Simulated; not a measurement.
# AuCrS2, a composed functional +U: a self-consistent calculation at fixed positions

Program: an electronic-structure code (development build), plane waves with its own PAW datasets. The cell is disordered. It was generated, and needn't be a real material.

## Input

Lengths are in Å, energies in eV and positions fractional. Keys for the starting density, mixing and convergence are left out.

```yaml
crystal:
  lattice:
    - [4.985807, 1.325328, -0.485082]
    - [0.384513, 4.023382, 1.549508]
    - [-0.018752, -0.287211, 3.928337]
  atoms:
    - { symbol: Au, position: [0.550272, 0.665505, 0.090597] }
    - { symbol: Cr, position: [0.102809, 0.998095, 0.394113] }
    - { symbol: S, position: [0.924453, 0.475158, 0.713644] }
    - { symbol: S, position: [0.415427, 0.316531, 0.674205] }
kpoints:
  mp_grid: { grid: [4, 5, 5], shift: [0.0, 0.5, 0.5] }
magnetization:
  spin_polarized: false
scf:
  occupations: { method: gaussian, width: 0.059 }
  lower_state_search: "off"
hamiltonian:
  pseudopotentials: { kind: paw }
  xc:
    exchange: { pbe: { weight: 1.0, kappa: 0.891, mu: 0.1759 } }
    correlation: lyp
  hubbard:
    projectors: all-electron-ortho-atomic
    sites: [{ species: Cr, l: d, u_eff: 6.1 }]
basis:
  ecutwfc: 420
```

## Result

- Free energy: -18213.8600 eV per cell, -4553.4650 eV per atom (its zero depends on the PAW datasets)
- Energy extrapolated to zero smearing: -18213.8586 eV per cell
- Valence electrons: 45
- k-points at the start of the run: 51
- Spin: not polarised

Electrons near each atom are the smooth valence density's integral over a sphere (radii in Å: Au 1.40, Cr 1.40, S 1.32). The spheres may overlap, only waves up to 11 Å⁻¹ are summed, and the values aren't ionic charges.

| Atom | Electrons |
|---|---|
| Au 1 | 17.81 |
| Cr 2 | 12.70 |
| S 3 | 5.28 |
| S 4 | 5.25 |

Eigenvalues of the Hubbard occupation matrices (for one spin):

- Cr 2 3d: 0.06 0.12 0.15 0.99 0.99

Long-wave Fourier components of the smooth valence density, as its integral over the cell times exp(-iG·r), in electrons:

| h k l | d, Å | Re | Im |
|---|---|---|---|
| 1 0 0 | 4.840 | -5.45 | -2.39 |
| 0 1 0 | 3.897 | -1.55 | 8.36 |
| 1 1 0 | 3.715 | 8.08 | -18.2 |
| 0 0 1 | 3.680 | 0.92 | -7.35 |
| 1 0 -1 | 3.297 | -14.2 | 6.29 |
| 0 1 1 | 3.290 | -3.08 | 3.92 |
| 1 1 1 | 2.845 | -13.0 | -13.6 |
| 1 0 1 | 2.662 | -14.8 | 8.48 |
| 1 -1 0 | 2.630 | 14.0 | -0.03 |
| 1 -1 -1 | 2.612 | -1.21 | 19.0 |
| 2 1 0 | 2.466 | 3.47 | -1.26 |
| 1 1 -1 | 2.432 | 5.47 | 1.87 |
| 2 0 0 | 2.420 | 11.5 | -10.4 |
| 0 1 -1 | 2.312 | -14.7 | 11.1 |

This state isn't known to be the ground state.
